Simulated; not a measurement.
# Zr2P2, r2SCAN: a self-consistent calculation at fixed positions

Program: an electronic-structure code (development build), plane waves with its own PAW datasets. The cell is strained, with displaced atoms. It was generated, and needn't be a real material.

## Input

Lengths are in Å, energies in eV and positions fractional. Keys for the starting density, mixing and convergence are left out.

```yaml
crystal:
  lattice:
    - [-2.554795, 5.182617, 2.600614]
    - [2.585691, 0.019828, 2.591854]
    - [2.588762, 2.599913, 0.016757]
  atoms:
    - { symbol: Zr, position: [0.979509, 0.95989, 0.030074] }
    - { symbol: Zr, position: [0.518524, 0.503864, 0.012323] }
    - { symbol: P, position: [0.230072, 0.754127, 0.49134] }
    - { symbol: P, position: [0.75747, 0.25674, 0.500865] }
kpoints:
  mp_grid: { grid: [3, 6, 6], shift: [0.0, 0.0, 0.0] }
magnetization:
  spin_polarized: false
scf:
  occupations: { method: cold, width: 0.1332 }
  lower_state_search: "off"
hamiltonian:
  pseudopotentials: { kind: paw }
  xc: r2scan
basis:
  ecutwfc: 500
```

## Result

- Free energy: -9913.9064 eV per cell, -2478.4766 eV per atom (its zero depends on the PAW datasets)
- Energy extrapolated to zero smearing: -9913.9069 eV per cell
- Valence electrons: 34
- k-points at the start of the run: 56
- Spin: not polarised

Electrons near each atom are the smooth valence density's integral over a sphere (radii in Å: Zr 1.40, P 1.39). The spheres may overlap, only waves up to 11 Å⁻¹ are summed, and the values aren't ionic charges.

| Atom | Electrons |
|---|---|
| Zr 1 | 10.35 |
| Zr 2 | 10.16 |
| P 3 | 4.91 |
| P 4 | 5.24 |

Long-wave Fourier components of the smooth valence density, as the integral over the cell of the density times exp(-iG·r), in electrons:

| h k l | d, Å | Re | Im |
|---|---|---|---|
| 1 0 0 | 5.963 | 0.68 | 2.43 |
| 0 1 1 | 3.125 | 0.22 | 1.05 |
| 1 0 1 | 3.120 | -0.34 | 0.79 |
| 0 1 0 | 3.113 | -0.20 | 1.72 |
| 1 1 1 | 3.005 | 7.88 | -0.26 |
| 2 0 0 | 2.981 | 7.75 | -0.16 |
| 0 0 1 | 2.979 | 7.95 | -1.68 |
| 1 -1 0 | 2.975 | 8.01 | -1.57 |
| 2 0 1 | 2.591 | 11.9 | -0.90 |
| 1 1 0 | 2.586 | 11.8 | 1.13 |
| 1 -1 -1 | 2.579 | 12.2 | 0.37 |
| 2 1 1 | 2.388 | -0.38 | 2.77 |
| 1 0 -1 | 2.365 | -0.29 | 1.50 |
| 2 -1 0 | 2.363 | -0.18 | 0.86 |

This state isn't known to be the ground state.
